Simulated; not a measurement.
# Pd2V, PBE: a self-consistent calculation at fixed positions

Program: an electronic-structure code (development build), plane waves with its own PAW datasets. The cell is a known structure type with other elements put in, then strained and with its atoms displaced. It was generated, and needn't be a real material.

## Input

Lengths are in Å, energies in eV and positions fractional. Keys for the starting density, mixing and convergence are left out.

```yaml
crystal:
  lattice:
    - [-0.009725, -0.008169, 3.788675]
    - [2.931286, -0.000189, -0.007431]
    - [1.470231, 4.216546, -1.907103]
  atoms:
    - { symbol: Pd, position: [0.349293, 0.647365, 0.673322] }
    - { symbol: Pd, position: [0.67588, 0.344973, 0.31814] }
    - { symbol: V, position: [0.004971, 0.973758, 0.004624] }
kpoints:
  mp_grid: { grid: [5, 6, 4], shift: [0.0, 0.5, 0.0] }
magnetization:
  spin_polarized: false
scf:
  occupations: { method: fermi_dirac }
  lower_state_search: "off"
hamiltonian:
  pseudopotentials: { kind: paw }
  xc: pbe
basis:
  ecutwfc: 420
```

## Result

- Free energy: -16858.8169 eV per cell, -5619.6056 eV per atom (its zero depends on the PAW datasets)
- Energy extrapolated to zero smearing: -16858.7687 eV per cell
- Valence electrons: 49
- k-points at the start of the run: 60
- Spin: not polarised

Electrons near each atom are the smooth valence density's integral over a sphere (radii in Å: Pd 1.40, V 1.40). The spheres may overlap, only waves up to 11 Å⁻¹ are summed, and the values aren't ionic charges.

| Atom | Electrons |
|---|---|
| Pd 1 | 17.34 |
| Pd 2 | 17.35 |
| V 3 | 11.99 |

Long-wave Fourier components of the smooth valence density, as the integral over the cell of the density times exp(-iG·r), in electrons:

| h k l | d, Å | Re | Im |
|---|---|---|---|
| 0 0 1 | 4.213 | -2.43 | -0.63 |
| 1 0 -1 | 3.461 | -4.75 | 1.46 |
| 1 0 0 | 3.450 | -4.21 | 0.77 |
| 0 1 0 | 2.769 | -5.00 | 0.98 |
| 0 1 1 | 2.768 | -2.63 | 0.53 |
| 1 -1 -1 | 2.324 | 24.4 | -3.43 |
| 1 1 0 | 2.313 | 24.4 | -0.10 |
| 1 0 -2 | 2.261 | 23.6 | -2.12 |
| 1 0 1 | 2.252 | 23.7 | -1.29 |
| 0 0 2 | 2.106 | -3.80 | -0.89 |
| 1 -1 -2 | 2.037 | -1.51 | 0.35 |
| 1 -1 0 | 2.033 | -0.27 | -0.51 |
| 1 1 -1 | 2.030 | 0.12 | 1.39 |
| 0 1 -1 | 2.028 | 20.5 | 1.06 |

This state isn't known to be the ground state.
